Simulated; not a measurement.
# Sn2Rb4Pt7, LDA: a self-consistent calculation at fixed positions

Program: an electronic-structure code (development build), plane waves with its own PAW datasets. The cell is a known structure type with other elements put in, at an estimated volume. It was generated, and needn't be a real material.

## Input

Lengths are in Å, energies in eV and positions fractional. Keys for the starting density, mixing and convergence are left out.

```yaml
crystal:
  lattice:
    - [6.644892, 0.0, 0.0]
    - [-3.322446, 5.754647, 0.0]
    - [-3.322446, 1.918216, 9.474096]
  atoms:
    - { symbol: Sn, position: [0.4507, 0.5493, 0.3521] }
    - { symbol: Sn, position: [0.5493, 0.4507, 0.6479] }
    - { symbol: Rb, position: [0.8122, 0.1878, 0.4366] }
    - { symbol: Rb, position: [0.1878, 0.8122, 0.5634] }
    - { symbol: Pt, position: [0.0, 0.0, 0.0] }
    - { symbol: Pt, position: [0.7867, 0.2133, 0.7688] }
    - { symbol: Pt, position: [0.7867, 0.8046, 0.7688] }
    - { symbol: Pt, position: [0.1954, 0.2133, 0.7688] }
    - { symbol: Pt, position: [0.2133, 0.7867, 0.2312] }
    - { symbol: Pt, position: [0.8046, 0.7867, 0.2312] }
    - { symbol: Pt, position: [0.2133, 0.1954, 0.2312] }
    - { symbol: Rb, position: [0.6848, 0.3152, 0.0544] }
    - { symbol: Rb, position: [0.3152, 0.6848, 0.9456] }
kpoints:
  mp_grid: { grid: [3, 3, 2], shift: [0.0, 0.0, 0.5] }
magnetization:
  spin_polarized: false
scf:
  occupations: { method: fermi_dirac }
  lower_state_search: "off"
hamiltonian:
  pseudopotentials: { kind: paw }
  xc: lda
basis:
  ecutwfc: 420
```

## Result

- Free energy: -110156.8565 eV per cell, -8473.6043 eV per atom (its zero depends on the PAW datasets)
- Energy extrapolated to zero smearing: -110156.7095 eV per cell
- Valence electrons: 190
- k-points at the start of the run: 6
- Spin: not polarised

Electrons near each atom are the smooth valence density's integral over a sphere (radii in Å: Sn 1.40, Rb 1.40, Pt 1.40). The spheres may overlap, only waves up to 11 Å⁻¹ are summed, and the values aren't ionic charges.

| Atom | Electrons |
|---|---|
| Sn 1 | 12.53 |
| Sn 2 | 12.53 |
| Rb 3 | 7.45 |
| Rb 4 | 7.45 |
| Pt 5 | 16.94 |
| Pt 6 | 16.91 |
| Pt 7 | 16.91 |
| Pt 8 | 16.91 |
| Pt 9 | 16.91 |
| Pt 10 | 16.91 |
| Pt 11 | 16.91 |
| Rb 12 | 7.45 |
| Rb 13 | 7.45 |

Long-wave Fourier components of the smooth valence density, as its integral over the cell times exp(-iG·r), in electrons:

| h k l | d, Å | Re | Im |
|---|---|---|---|
| 0 0 1 | 9.474 | 13.8 | 0.00 |
| 0 1 0 | 5.640 | 17.5 | 0.00 |
| 1 0 0 | 5.640 | 17.5 | 0.00 |
| 1 -1 -1 | 5.640 | 17.5 | 0.00 |
| 0 1 1 | 5.334 | 48.3 | 0.00 |
| 1 0 -1 | 5.334 | 48.3 | 0.00 |
| 1 -1 0 | 5.334 | 48.3 | 0.00 |
| 0 0 2 | 4.737 | -58.1 | 0.00 |
| 0 1 -1 | 4.472 | -5.41 | 0.00 |
| 1 0 1 | 4.472 | -5.41 | 0.00 |
| 1 -1 -2 | 4.472 | -5.40 | 0.00 |
| 0 1 2 | 4.044 | -1.02 | 0.00 |
| 1 0 -2 | 4.044 | -1.02 | 0.00 |
| 1 -1 1 | 4.044 | -1.01 | 0.00 |

This state isn't known to be the ground state.
